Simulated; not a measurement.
# PN2F6, a composed functional: a self-consistent calculation at fixed positions

Program: an electronic-structure code (development build), plane waves with its own PAW datasets. The cell is a known structure type with other elements put in, at an estimated volume. It was generated, and needn't be a real material.

## Input

Lengths are in Å, energies in eV and positions fractional. Keys for the starting density, mixing and convergence are left out.

```yaml
crystal:
  lattice:
    - [3.047634, 5.278653, 0.0]
    - [-3.047634, 5.278653, 0.0]
    - [0.0, 0.0, 4.742452]
  atoms:
    - { symbol: P, position: [0.0, 0.0, 0.0] }
    - { symbol: "N", position: [0.6667, 0.6666, 0.703] }
    - { symbol: "N", position: [0.3333, 0.3334, 0.297] }
    - { symbol: F, position: [0.3126, 0.8437, 0.2324] }
    - { symbol: F, position: [0.8437, 0.3126, 0.2324] }
    - { symbol: F, position: [0.8437, 0.8437, 0.2324] }
    - { symbol: F, position: [0.1563, 0.1563, 0.7676] }
    - { symbol: F, position: [0.1563, 0.6874, 0.7676] }
    - { symbol: F, position: [0.6874, 0.1563, 0.7676] }
kpoints:
  mp_grid: { grid: [4, 4, 4], shift: [0.0, 0.0, 0.5] }
magnetization:
  spin_polarized: false
scf:
  occupations: { method: fermi_dirac, width: 0.0574 }
  lower_state_search: "off"
hamiltonian:
  pseudopotentials: { kind: paw }
  xc:
    exchange: { pbe: { weight: 1.0, kappa: 1.141, mu: 0.1624 } }
    correlation: lda
basis:
  ecutwfc: 420
```

## Result

- Free energy: -6393.1828 eV per cell, -710.3536 eV per atom (its zero depends on the PAW datasets)
- Energy extrapolated to zero smearing: -6393.0046 eV per cell
- Valence electrons: 57
- k-points at the start of the run: 20
- Spin: not polarised

Electrons near each atom are the smooth valence density's integral over a sphere (radii in Å: P 1.39, N 1.02, F 0.96). The spheres may overlap, only waves up to 11 Å⁻¹ are summed, and the values aren't ionic charges.

| Atom | Electrons |
|---|---|
| P 1 | 4.47 |
| N 2 | 3.86 |
| N 3 | 3.86 |
| F 4 | 6.54 |
| F 5 | 6.54 |
| F 6 | 6.54 |
| F 7 | 6.54 |
| F 8 | 6.54 |
| F 9 | 6.54 |

Long-wave Fourier components of the smooth valence density, as its integral over the cell times exp(-iG·r), in electrons:

| h k l | d, Å | Re | Im |
|---|---|---|---|
| 0 1 0 | 5.279 | 8.36 | 0.00 |
| 1 0 0 | 5.279 | 8.36 | 0.00 |
| 1 1 0 | 5.279 | 8.36 | 0.00 |
| 0 0 1 | 4.742 | 4.69 | 0.00 |
| 0 1 1 | 3.528 | 6.63 | 0.00 |
| 0 1 -1 | 3.528 | 0.78 | 0.00 |
| 1 0 1 | 3.528 | 6.62 | 0.00 |
| 1 0 -1 | 3.528 | 0.78 | 0.00 |
| 1 1 1 | 3.528 | 0.78 | 0.00 |
| 1 1 -1 | 3.528 | 6.62 | 0.00 |
| 1 -1 0 | 3.048 | -3.08 | 0.00 |
| 1 2 0 | 3.048 | -3.08 | 0.00 |
| 2 1 0 | 3.048 | -3.08 | 0.00 |
| 0 2 0 | 2.639 | -16.4 | 0.00 |

This state isn't known to be the ground state.
